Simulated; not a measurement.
# O3PbTi, HSE06: a self-consistent calculation at fixed positions

Program: an electronic-structure code (development build), plane waves with its own PAW datasets. The cell is strained, with displaced atoms. It was generated, and needn't be a real material.

## Input

Lengths are in Å, energies in eV and positions fractional. Keys for the starting density, mixing and convergence are left out.

```yaml
crystal:
  lattice:
    - [3.84016542, 0.0057218, 0.0164914]
    - [0.0057218, 3.84573958, -0.00240283]
    - [0.0174668, -0.00254495, 4.08751262]
  atoms:
    - { symbol: O, position: [0.49978721, 0.99347686, 0.62467977], spin: 0.0 }
    - { symbol: O, position: [0.00664637, 0.49744773, 0.61202745], spin: 0.0 }
    - { symbol: O, position: [0.50161123, 0.49481345, 0.12957522], spin: 0.0 }
    - { symbol: Pb, position: [0.00752271, 0.99117905, 0.99797056], spin: 0.0 }
    - { symbol: Ti, position: [0.50796517, 0.5051252, 0.52877969], spin: 1.0 }
kpoints:
  mp_grid: { grid: [3, 3, 3], shift: [0, 0, 0] }
magnetization:
  spin_polarized: true
scf:
  occupations: { method: fermi_dirac }
hamiltonian:
  pseudopotentials: { kind: paw }
  xc: hse06
basis:
  ecutwfc: 420
```

## Result

The hybrid ran on the mesh above. Its free energy and density were then corrected to a 5×5×5 mesh, by adding the change that a PBE run showed between the two meshes.

- Free energy: -16114.6361 eV per cell, -3222.9272 eV per atom (its zero depends on the PAW datasets)
- Valence electrons: 44
- k-points at the start of the run: 14
- Spin: collinear, with every site's spin moment under 0.01 μB

Electrons near each atom are the smooth valence density's integral over a sphere (radii in Å: O 0.95, Pb 1.40, Ti 1.40). The spheres may overlap, only waves up to 11 Å⁻¹ are summed, and the values aren't ionic charges.

| Atom | Electrons |
|---|---|
| O 1 | 5.79 |
| O 2 | 5.79 |
| O 3 | 5.86 |
| Pb 4 | 11.86 |
| Ti 5 | 12.63 |

Long-wave Fourier components of the smooth valence density, as the integral over the cell of the density times exp(-iG·r), in electrons:

| h k l | d, Å | Re | Im |
|---|---|---|---|
| 0 0 1 | 4.087 | -3.13 | 4.90 |
| 0 1 0 | 3.846 | -4.32 | 0.75 |
| 1 0 0 | 3.840 | -4.31 | -0.18 |
| 1 0 1 | 2.811 | 10.5 | 1.26 |
| 0 1 -1 | 2.803 | 11.1 | -2.25 |
| 0 1 1 | 2.799 | 10.6 | 2.24 |
| 1 0 -1 | 2.787 | 10.3 | -2.21 |
| 1 1 0 | 2.721 | 9.04 | -0.47 |
| 1 -1 0 | 2.713 | 9.00 | -0.56 |
| 1 1 1 | 2.271 | 7.80 | -5.89 |
| 1 -1 1 | 2.268 | 7.21 | -7.27 |
| 1 1 -1 | 2.260 | 7.35 | 7.03 |
| 1 -1 -1 | 2.253 | 7.79 | 5.61 |
| 0 0 2 | 2.044 | 9.30 | -11.1 |

This state isn't known to be the ground state. A hybrid can settle in a wrong state on a partly filled d or f shell, so these values are doubtful.
